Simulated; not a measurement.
# LaMn, r2SCAN: a self-consistent calculation at fixed positions

Program: an electronic-structure code (development build), plane waves with its own PAW datasets. The cell is a known structure type with other elements put in, then strained and with its atoms displaced. It was generated, and needn't be a real material.

## Input

Lengths are in Å, energies in eV and positions fractional. Keys for the starting density, mixing and convergence are left out.

```yaml
crystal:
  lattice:
    - [3.696968, 0.01779, -0.007005]
    - [0.01779, 3.626427, -0.007496]
    - [-0.007005, -0.007496, 3.785562]
  atoms:
    - { symbol: La, position: [0.58382, 0.56853, 0.516877] }
    - { symbol: Mn, position: [0.936448, 0.013111, 0.035494] }
kpoints:
  mp_grid: { grid: [5, 5, 5], shift: [0.0, 0.0, 0.5] }
magnetization:
  spin_polarized: false
scf:
  occupations: { method: cold, width: 0.0199 }
  lower_state_search: "off"
hamiltonian:
  pseudopotentials: { kind: paw }
  xc: r2scan
basis:
  ecutwfc: 500
```

## Result

- Free energy: -10165.9998 eV per cell, -5082.9999 eV per atom (its zero depends on the PAW datasets)
- Energy extrapolated to zero smearing: -10165.9999 eV per cell
- Valence electrons: 26
- k-points at the start of the run: 63
- Spin: not polarised

Electrons near each atom are the smooth valence density's integral over a sphere (radii in Å: La 1.40, Mn 1.40). The spheres may overlap, only waves up to 11 Å⁻¹ are summed, and the values aren't ionic charges.

| Atom | Electrons |
|---|---|
| La 1 | 8.34 |
| Mn 2 | 14.26 |

Long-wave Fourier components of the smooth valence density, as its integral over the cell times exp(-iG·r), in electrons:

| h k l | d, Å | Re | Im |
|---|---|---|---|
| 0 0 1 | 3.785 | 5.95 | -2.03 |
| 1 0 0 | 3.697 | 6.05 | 7.32 |
| 0 1 0 | 3.626 | 6.73 | 1.27 |
| 1 0 -1 | 2.650 | 10.6 | 4.31 |
| 1 0 1 | 2.640 | 11.9 | -0.15 |
| 0 1 -1 | 2.624 | 12.3 | 0.38 |
| 0 1 1 | 2.613 | 11.6 | -4.38 |
| 1 1 0 | 2.601 | 10.7 | 0.52 |
| 1 -1 0 | 2.576 | 11.3 | 4.09 |
| 1 1 -1 | 2.150 | 5.61 | 5.55 |
| 1 1 1 | 2.139 | 7.06 | 2.37 |
| 1 -1 1 | 2.130 | 5.96 | 2.41 |
| 1 -1 -1 | 2.130 | 4.27 | 5.16 |
| 0 0 2 | 1.893 | 7.34 | -3.24 |

This state isn't known to be the ground state.
